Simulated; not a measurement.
# S2Cl8Br4, PBE: a self-consistent calculation at fixed positions

Program: an electronic-structure code (development build), plane waves with its own PAW datasets. The cell is a known structure type with other elements put in, then strained and with its atoms displaced. It was generated, and needn't be a real material.

## Input

Lengths are in Å, energies in eV and positions fractional. Keys for the starting density, mixing and convergence are left out.

```yaml
crystal:
  lattice:
    - [-0.037532, 6.432617, -0.043833]
    - [7.466372, -3.260911, 0.168553]
    - [0.830392, 0.041882, -6.828008]
  atoms:
    - { symbol: S, position: [0.9303, 0.000509, 0.751542] }
    - { symbol: S, position: [0.066597, 0.007504, 0.266502] }
    - { symbol: Cl, position: [0.319625, 0.828509, 0.910657] }
    - { symbol: Cl, position: [0.475482, 0.174217, 0.576632] }
    - { symbol: Cl, position: [0.70251, 0.181533, 0.084251] }
    - { symbol: Cl, position: [0.51743, 0.817596, 0.429742] }
    - { symbol: Cl, position: [0.150572, 0.433059, 0.673466] }
    - { symbol: Cl, position: [0.691051, 0.560623, 0.816899] }
    - { symbol: Cl, position: [0.855839, 0.549712, 0.3281] }
    - { symbol: Cl, position: [0.310758, 0.444468, 0.171529] }
    - { symbol: Br, position: [0.323288, 0.218733, 0.913014] }
    - { symbol: Br, position: [0.084203, 0.780522, 0.581193] }
    - { symbol: Br, position: [0.699185, 0.779952, 0.092171] }
    - { symbol: Br, position: [0.888977, 0.197143, 0.422405] }
kpoints:
  mp_grid: { grid: [3, 3, 3], shift: [0.5, 0.0, 0.0] }
magnetization:
  spin_polarized: false
scf:
  occupations: { method: fermi_dirac }
  lower_state_search: "off"
hamiltonian:
  pseudopotentials: { kind: paw }
  xc: pbe
basis:
  ecutwfc: 420
```

## Result

- Free energy: -21564.0635 eV per cell, -1540.2902 eV per atom (its zero depends on the PAW datasets)
- Energy extrapolated to zero smearing: -21563.8765 eV per cell
- Valence electrons: 96
- k-points at the start of the run: 14
- Spin: not polarised

Electrons near each atom are the smooth valence density's integral over a sphere (radii in Å: S 1.32, Cl 1.28, Br 1.40). The spheres may overlap, only waves up to 11 Å⁻¹ are summed, and the values aren't ionic charges.

| Atom | Electrons |
|---|---|
| S 1 | 4.86 |
| S 2 | 4.88 |
| Cl 3 | 6.02 |
| Cl 4 | 6.04 |
| Cl 5 | 6.03 |
| Cl 6 | 6.03 |
| Cl 7 | 6.02 |
| Cl 8 | 6.02 |
| Cl 9 | 6.02 |
| Cl 10 | 6.02 |
| Br 11 | 5.73 |
| Br 12 | 5.73 |
| Br 13 | 5.73 |
| Br 14 | 5.77 |

Long-wave Fourier components of the smooth valence density, as its integral over the cell times exp(-iG·r), in electrons:

| h k l | d, Å | Re | Im |
|---|---|---|---|
| 0 1 0 | 7.410 | 3.15 | -0.49 |
| 0 0 1 | 6.843 | -1.62 | 0.60 |
| 1 -1 0 | 5.929 | 3.22 | 0.41 |
| 1 0 0 | 5.872 | 0.14 | 0.99 |
| 0 1 1 | 5.302 | -1.22 | -0.16 |
| 0 1 -1 | 4.791 | -0.52 | -0.58 |
| 1 0 1 | 4.576 | -0.29 | -0.74 |
| 1 -1 -1 | 4.545 | 0.66 | -0.11 |
| 1 -1 1 | 4.420 | 13.1 | 0.32 |
| 1 0 -1 | 4.345 | -15.3 | 0.63 |
| 1 -2 0 | 3.943 | -3.17 | 0.15 |
| 1 1 0 | 3.893 | -2.11 | 0.19 |
| 0 2 0 | 3.705 | -3.91 | -0.65 |
| 1 -2 -1 | 3.529 | 0.03 | 0.47 |

This state isn't known to be the ground state.
